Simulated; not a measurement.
# O6Cd2Si2, r2SCAN: a self-consistent calculation at fixed positions

Program: an electronic-structure code (development build), plane waves with its own PAW datasets. The cell is a known structure type with other elements put in, at an estimated volume. It was generated, and needn't be a real material.

## Input

Lengths are in Å, energies in eV and positions fractional. Keys for the starting density, mixing and convergence are left out.

```yaml
crystal:
  lattice:
    - [2.486629, 4.306967, 0.0]
    - [-2.486629, 4.306967, 0.0]
    - [0.0, -2.871308, 4.854778]
  atoms:
    - { symbol: O, position: [0.5621, 0.9638, 0.7149] }
    - { symbol: O, position: [0.189, 0.5621, 0.7149] }
    - { symbol: O, position: [0.9638, 0.189, 0.7149] }
    - { symbol: O, position: [0.4379, 0.0362, 0.2851] }
    - { symbol: O, position: [0.811, 0.4379, 0.2851] }
    - { symbol: O, position: [0.0362, 0.811, 0.2851] }
    - { symbol: Cd, position: [0.36694, 0.36694, 0.10082] }
    - { symbol: Cd, position: [0.63306, 0.63306, 0.89918] }
    - { symbol: Si, position: [0.15927, 0.15927, 0.47781] }
    - { symbol: Si, position: [0.84073, 0.84073, 0.52219] }
kpoints:
  mp_grid: { grid: [4, 4, 4], shift: [0.0, 0.0, 0.0] }
magnetization:
  spin_polarized: false
scf:
  occupations: { method: fermi_dirac, width: 0.0607 }
  lower_state_search: "off"
hamiltonian:
  pseudopotentials: { kind: paw }
  xc: r2scan
basis:
  ecutwfc: 500
```

## Result

- Free energy: -21231.9177 eV per cell, -2123.1918 eV per atom (its zero depends on the PAW datasets)
- Energy extrapolated to zero smearing: -21231.9177 eV per cell
- Valence electrons: 84
- k-points at the start of the run: 14
- Spin: not polarised

Electrons near each atom are the smooth valence density's integral over a sphere (radii in Å: O 0.95, Cd 1.40, Si 1.40). The spheres may overlap, only waves up to 11 Å⁻¹ are summed, and the values aren't ionic charges.

| Atom | Electrons |
|---|---|
| O 1 | 5.84 |
| O 2 | 5.84 |
| O 3 | 5.84 |
| O 4 | 5.84 |
| O 5 | 5.84 |
| O 6 | 5.84 |
| Cd 7 | 18.90 |
| Cd 8 | 18.90 |
| Si 9 | 5.22 |
| Si 10 | 5.22 |

Long-wave Fourier components of the smooth valence density, as the integral over the cell of the density times exp(-iG·r), in electrons:

| h k l | d, Å | Re | Im |
|---|---|---|---|
| 0 0 1 | 4.855 | 15.6 | 0.00 |
| 1 0 0 | 4.130 | -14.9 | 0.00 |
| 0 1 0 | 4.130 | -14.9 | 0.00 |
| 1 1 -1 | 4.130 | -14.9 | 0.00 |
| 1 0 -1 | 3.707 | -8.34 | 0.00 |
| 1 1 0 | 3.707 | -8.34 | 0.00 |
| 0 1 -1 | 3.707 | -8.34 | 0.00 |
| 1 0 1 | 2.781 | -24.0 | 0.00 |
| 0 1 1 | 2.781 | -24.0 | 0.00 |
| 1 1 -2 | 2.781 | -24.0 | 0.00 |
| 1 -1 0 | 2.487 | 13.6 | 0.00 |
| 2 1 -1 | 2.487 | 13.6 | 0.00 |
| 1 2 -1 | 2.487 | 13.6 | 0.00 |
| 0 0 2 | 2.427 | -13.1 | 0.00 |

This state isn't known to be the ground state.
